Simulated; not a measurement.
# O4Ni2Na2, a composed functional: a self-consistent calculation at fixed positions

Program: an electronic-structure code (development build), plane waves with its own PAW datasets. The cell is a slab in vacuum. It was generated, and needn't be a real material.

## Input

Lengths are in Å, energies in eV and positions fractional. Keys for the starting density, mixing and convergence are left out.

```yaml
crystal:
  lattice:
    - [3.050878, 0.0, 0.0]
    - [-1.384975, -2.55259, 0.0]
    - [0.0, 0.0, 25.9239293]
  atoms:
    - { symbol: O, position: [0.541689, 0.577904, 0.46871875] }
    - { symbol: O, position: [0.245046, 0.912503, 0.67211761] }
    - { symbol: O, position: [0.13459, 0.887047, 0.38674771] }
    - { symbol: O, position: [0.855984, 0.242119, 0.58846464] }
    - { symbol: Ni, position: [0.813633, 0.260285, 0.42547833] }
    - { symbol: Ni, position: [0.522982, 0.589001, 0.63069466] }
    - { symbol: Na, position: [0.448263, 0.548481, 0.32788239] }
    - { symbol: Na, position: [0.185515, 0.90201, 0.52985176] }
kpoints:
  mp_grid: { grid: [7, 7, 1], shift: [0.5, 0.0, 0.0] }
magnetization:
  spin_polarized: false
scf:
  occupations: { method: cold, width: 0.0679 }
  lower_state_search: "off"
hamiltonian:
  pseudopotentials: { kind: paw }
  xc: { exchange: slater, correlation: vwn5 }
efield:
  axis: 3
  dipole_correction: true
basis:
  ecutwfc: 420
```

## Result

- Free energy: -16698.3757 eV per cell, -2087.2970 eV per atom (its zero depends on the PAW datasets)
- Energy extrapolated to zero smearing: -16698.3726 eV per cell
- Valence electrons: 78
- k-points at the start of the run: 25
- Spin: not polarised

Electrons near each atom are the smooth valence density's integral over a sphere (radii in Å: O 0.95, Ni 1.38, Na 1.40). The spheres may overlap, only waves up to 11 Å⁻¹ are summed, and the values aren't ionic charges.

| Atom | Electrons |
|---|---|
| O 1 | 5.56 |
| O 2 | 5.40 |
| O 3 | 5.61 |
| O 4 | 5.56 |
| Ni 5 | 18.14 |
| Ni 6 | 17.96 |
| Na 7 | 8.50 |
| Na 8 | 8.62 |

Long-wave Fourier components of the smooth valence density, as its integral over the cell times exp(-iG·r), in electrons:

| h k l | d, Å | Re | Im |
|---|---|---|---|
| 0 0 1 | 25.924 | -59.4 | 2.18 |
| 0 0 2 | 12.962 | 18.1 | -1.37 |
| 0 0 3 | 8.641 | 16.4 | -3.84 |
| 0 0 4 | 6.481 | -25.5 | 11.5 |
| 0 0 5 | 5.185 | 14.3 | -16.8 |
| 0 0 6 | 4.321 | -1.00 | 14.7 |
| 0 0 7 | 3.703 | -2.01 | -4.20 |
| 0 0 8 | 3.240 | -3.08 | -10.4 |
| 0 0 9 | 2.880 | 6.77 | 21.6 |
| 1 0 0 | 2.682 | -9.66 | 2.87 |
| 1 0 1 | 2.667 | 7.34 | -9.76 |
| 1 0 -1 | 2.667 | 0.83 | 0.66 |
| 1 0 2 | 2.626 | 1.44 | 15.9 |
| 1 0 -2 | 2.626 | 13.1 | -2.72 |

This state isn't known to be the ground state.
